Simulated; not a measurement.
# Mg7S8, PBE: a self-consistent calculation at fixed positions

Program: an electronic-structure code (development build), plane waves with its own PAW datasets. The cell is a crystal's, with a point defect. It was generated, and needn't be a real material.

## Input

Lengths are in Å, energies in eV and positions fractional. Keys for the starting density, mixing and convergence are left out.

```yaml
crystal:
  lattice:
    - [0.0, 5.25797716, 5.25797716]
    - [5.25797716, 0.0, 5.25797716]
    - [5.25797716, 5.25797716, 0.0]
  atoms:
    - { symbol: Mg, position: [0.0, 0.0, 0.5] }
    - { symbol: Mg, position: [0.0, 0.5, 0.0] }
    - { symbol: Mg, position: [0.0, 0.5, 0.5] }
    - { symbol: Mg, position: [0.5, 0.0, 0.0] }
    - { symbol: Mg, position: [0.5, 0.0, 0.5] }
    - { symbol: Mg, position: [0.5, 0.5, 0.0] }
    - { symbol: Mg, position: [0.5, 0.5, 0.5] }
    - { symbol: S, position: [0.25, 0.25, 0.25] }
    - { symbol: S, position: [0.251026762, 0.251026762, 0.748973238], spin: 0.1667 }
    - { symbol: S, position: [0.251026762, 0.748973238, 0.251026762], spin: 0.1667 }
    - { symbol: S, position: [0.251026762, 0.748973238, 0.748973238], spin: 0.1667 }
    - { symbol: S, position: [0.748973238, 0.251026762, 0.251026762], spin: 0.1667 }
    - { symbol: S, position: [0.748973238, 0.251026762, 0.748973238], spin: 0.1667 }
    - { symbol: S, position: [0.748973238, 0.748973238, 0.251026762], spin: 0.1667 }
    - { symbol: S, position: [0.75, 0.75, 0.75] }
kpoints:
  mp_grid: { grid: [3, 3, 3], shift: [0.0, 0.0, 0.0] }
magnetization:
  spin_polarized: true
scf:
  occupations: { method: fermi_dirac }
hamiltonian:
  pseudopotentials: { kind: paw }
  xc: pbe
basis:
  ecutwfc: 420
total_charge: -1
```

## Result

- Free energy: -20695.7143 eV per cell, -1379.7143 eV per atom (its zero depends on the PAW datasets)
- Energy extrapolated to zero smearing: -20695.6038 eV per cell
- Valence electrons: 119
- k-points at the start of the run: 4
- Spin: collinear, with every site's spin moment under 0.01 μB

Electrons near each atom are the smooth valence density's integral over a sphere (radii in Å: Mg 1.40, S 1.32). The spheres may overlap, only waves up to 11 Å⁻¹ are summed, and the values aren't ionic charges.

| Atom | Electrons |
|---|---|
| Mg 1 | 8.96 |
| Mg 2 | 8.96 |
| Mg 3 | 8.96 |
| Mg 4 | 8.96 |
| Mg 5 | 8.96 |
| Mg 6 | 8.96 |
| Mg 7 | 9.05 |
| S 8 | 5.47 |
| S 9 | 5.39 |
| S 10 | 5.39 |
| S 11 | 5.39 |
| S 12 | 5.39 |
| S 13 | 5.39 |
| S 14 | 5.39 |
| S 15 | 5.47 |

Long-wave Fourier components of the smooth valence density, as its integral over the cell times exp(-iG·r), in electrons:

| h k l | d, Å | Re | Im |
|---|---|---|---|
| 0 0 1 | 6.071 | -9.03 | 0.00 |
| 0 1 0 | 6.071 | -9.03 | 0.00 |
| 1 0 0 | 6.071 | -9.03 | 0.00 |
| 1 1 1 | 6.071 | -9.03 | 0.00 |
| 0 1 1 | 5.258 | -8.36 | 0.00 |
| 1 0 1 | 5.258 | -8.36 | 0.00 |
| 1 1 0 | 5.258 | -8.36 | 0.00 |
| 1 2 1 | 3.718 | -7.58 | 0.00 |
| 2 1 1 | 3.718 | -7.58 | 0.00 |
| 0 1 -1 | 3.718 | -7.58 | 0.00 |
| 1 0 -1 | 3.718 | -7.58 | 0.00 |
| 1 1 2 | 3.718 | -7.58 | 0.00 |
| 1 -1 0 | 3.718 | -7.58 | 0.00 |
| 0 1 2 | 3.171 | -7.15 | 0.00 |

This state isn't known to be the ground state.
